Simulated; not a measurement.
# Ag2S5Ta2Hg, PBE0: a self-consistent calculation at fixed positions

Program: an electronic-structure code (development build), plane waves with its own PAW datasets. The cell is a crystal's, with a point defect. It was generated, and needn't be a real material.

## Input

Lengths are in Å, energies in eV and positions fractional. Keys for the starting density, mixing and convergence are left out.

```yaml
crystal:
  lattice:
    - [3.390141, 0.021298, -0.014524]
    - [1.650711, -7.451077, 0.072859]
    - [0.033341, 0.088306, -8.157131]
  atoms:
    - { symbol: Ag, position: [0.001659, 0.002504, 0.74875] }
    - { symbol: Ag, position: [0.004681, 0.997075, 0.250349] }
    - { symbol: S, position: [0.882591, 0.211473, 0.01502] }
    - { symbol: S, position: [0.113767, 0.788465, 0.508818] }
    - { symbol: S, position: [0.687638, 0.652087, 0.836888] }
    - { symbol: S, position: [0.349748, 0.344004, 0.343813] }
    - { symbol: Ta, position: [0.262627, 0.468699, 0.015133] }
    - { symbol: Ta, position: [0.73313, 0.519179, 0.510335] }
    - { symbol: S, position: [0.663842, 0.666908, 0.189649] }
    - { symbol: Hg, position: [0.317984, 0.334959, 0.692809] }
kpoints:
  mp_grid: { grid: [4, 2, 1], shift: [0, 0, 0] }
magnetization:
  spin_polarized: false
scf:
  occupations: { method: fermi_dirac }
hamiltonian:
  pseudopotentials: { kind: paw }
  xc: pbe0
basis:
  ecutwfc: 420
```

## Result

The hybrid ran on the mesh above. Its free energy and density were then corrected to a 5×3×3 mesh, by adding the change that a PBE run showed between the two meshes.

- Free energy: -53378.1562 eV per cell, -5337.8156 eV per atom (its zero depends on the PAW datasets)
- Valence electrons: 114
- k-points at the start of the run: 6
- Spin: not polarised

Electrons near each atom are the smooth valence density's integral over a sphere (radii in Å: Ag 1.40, S 1.32, Ta 1.40, Hg 1.40). The spheres may overlap, only waves up to 11 Å⁻¹ are summed, and the values aren't ionic charges.

| Atom | Electrons |
|---|---|
| Ag 1 | 17.95 |
| Ag 2 | 17.90 |
| S 3 | 5.40 |
| S 4 | 5.35 |
| S 5 | 5.28 |
| S 6 | 5.38 |
| Ta 7 | 10.91 |
| Ta 8 | 11.06 |
| S 9 | 5.27 |
| Hg 10 | 18.80 |

Long-wave Fourier components of the smooth valence density, as its integral over the cell times exp(-iG·r), in electrons:

| h k l | d, Å | Re | Im |
|---|---|---|---|
| 0 0 1 | 8.155 | -5.04 | 12.0 |
| 0 1 0 | 7.460 | -2.57 | -12.1 |
| 0 1 -1 | 5.564 | -8.45 | 4.42 |
| 0 1 1 | 5.447 | 12.9 | -7.30 |
| 0 0 2 | 4.078 | -23.0 | -9.81 |
| 0 2 0 | 3.730 | 26.4 | 10.8 |
| 0 1 -2 | 3.611 | -27.2 | 1.89 |
| 0 1 2 | 3.546 | -39.5 | 10.8 |
| 0 2 -1 | 3.420 | 9.12 | -2.14 |
| 0 2 1 | 3.365 | -6.39 | -11.4 |
| 1 0 0 | 3.314 | 20.2 | -9.69 |
| 1 1 0 | 3.297 | 19.3 | 8.03 |
| 1 0 1 | 3.084 | 9.67 | -5.23 |
| 1 1 1 | 3.060 | -5.81 | -3.17 |

This state isn't known to be the ground state.
